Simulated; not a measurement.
# Bi2IO4Lu, a composed functional: a self-consistent calculation at fixed positions

Program: an electronic-structure code (development build), plane waves with its own PAW datasets. The cell is strained, with displaced atoms. It was generated, and needn't be a real material.

## Input

Lengths are in Å, energies in eV and positions fractional. Keys for the starting density, mixing and convergence are left out.

```yaml
crystal:
  lattice:
    - [3.754502, 0.002372, -0.007689]
    - [0.002372, 3.797144, 0.000695]
    - [-0.018955, 0.001714, 9.223017]
  atoms:
    - { symbol: Bi, position: [0.505548, 0.465344, 0.762596] }
    - { symbol: Bi, position: [0.484054, 0.498645, 0.26548] }
    - { symbol: I, position: [0.956894, 0.015056, 0.492621] }
    - { symbol: O, position: [0.410174, 0.955346, 0.872443] }
    - { symbol: O, position: [0.012772, 0.486706, 0.850735] }
    - { symbol: O, position: [0.483717, 0.057379, 0.146067] }
    - { symbol: O, position: [0.978186, 0.547387, 0.144819] }
    - { symbol: Lu, position: [0.971446, 0.968407, 0.029901] }
kpoints:
  mp_grid: { grid: [4, 4, 1], shift: [0, 0, 0] }
magnetization:
  spin_polarized: false
scf:
  occupations: { method: fermi_dirac }
hamiltonian:
  pseudopotentials: { kind: paw }
  xc:
    exchange: pbe
    correlation: pbe
    exx: { coeff: 0.443, omega: 0.267 }
basis:
  ecutwfc: 420
```

## Result

The hybrid ran on the mesh above. Its free energy and density were then corrected to a 5×5×2 mesh, by adding the change that a PBE run showed between the two meshes.

- Free energy: -49330.8796 eV per cell, -6166.3600 eV per atom (its zero depends on the PAW datasets)
- Valence electrons: 96
- k-points at the start of the run: 10
- Spin: not polarised

Electrons near each atom are the smooth valence density's integral over a sphere (radii in Å: Bi 1.40, I 1.40, O 0.95, Lu 1.40). The spheres may overlap, only waves up to 11 Å⁻¹ are summed, and the values aren't ionic charges.

| Atom | Electrons |
|---|---|
| Bi 1 | 13.01 |
| Bi 2 | 12.89 |
| I 3 | 15.18 |
| O 4 | 5.81 |
| O 5 | 5.87 |
| O 6 | 5.90 |
| O 7 | 5.93 |
| Lu 8 | 23.34 |

Long-wave Fourier components of the smooth valence density, as its integral over the cell times exp(-iG·r), in electrons:

| h k l | d, Å | Re | Im |
|---|---|---|---|
| 0 0 1 | 9.223 | 21.8 | -5.41 |
| 0 0 2 | 4.612 | 6.63 | -2.37 |
| 0 1 0 | 3.797 | 11.7 | 1.21 |
| 1 0 0 | 3.755 | 12.2 | 3.05 |
| 0 1 1 | 3.512 | 8.94 | 0.76 |
| 0 1 -1 | 3.511 | 5.57 | 9.41 |
| 1 0 -1 | 3.482 | 5.46 | 1.33 |
| 1 0 1 | 3.472 | 9.30 | -4.62 |
| 0 0 3 | 3.074 | -11.3 | -10.0 |
| 0 1 2 | 2.932 | 41.8 | -3.66 |
| 0 1 -2 | 2.931 | 41.1 | 11.6 |
| 1 0 -2 | 2.917 | 35.0 | 13.4 |
| 1 0 2 | 2.906 | 42.7 | -1.27 |
| 1 1 0 | 2.671 | 22.2 | 8.07 |

This state isn't known to be the ground state.
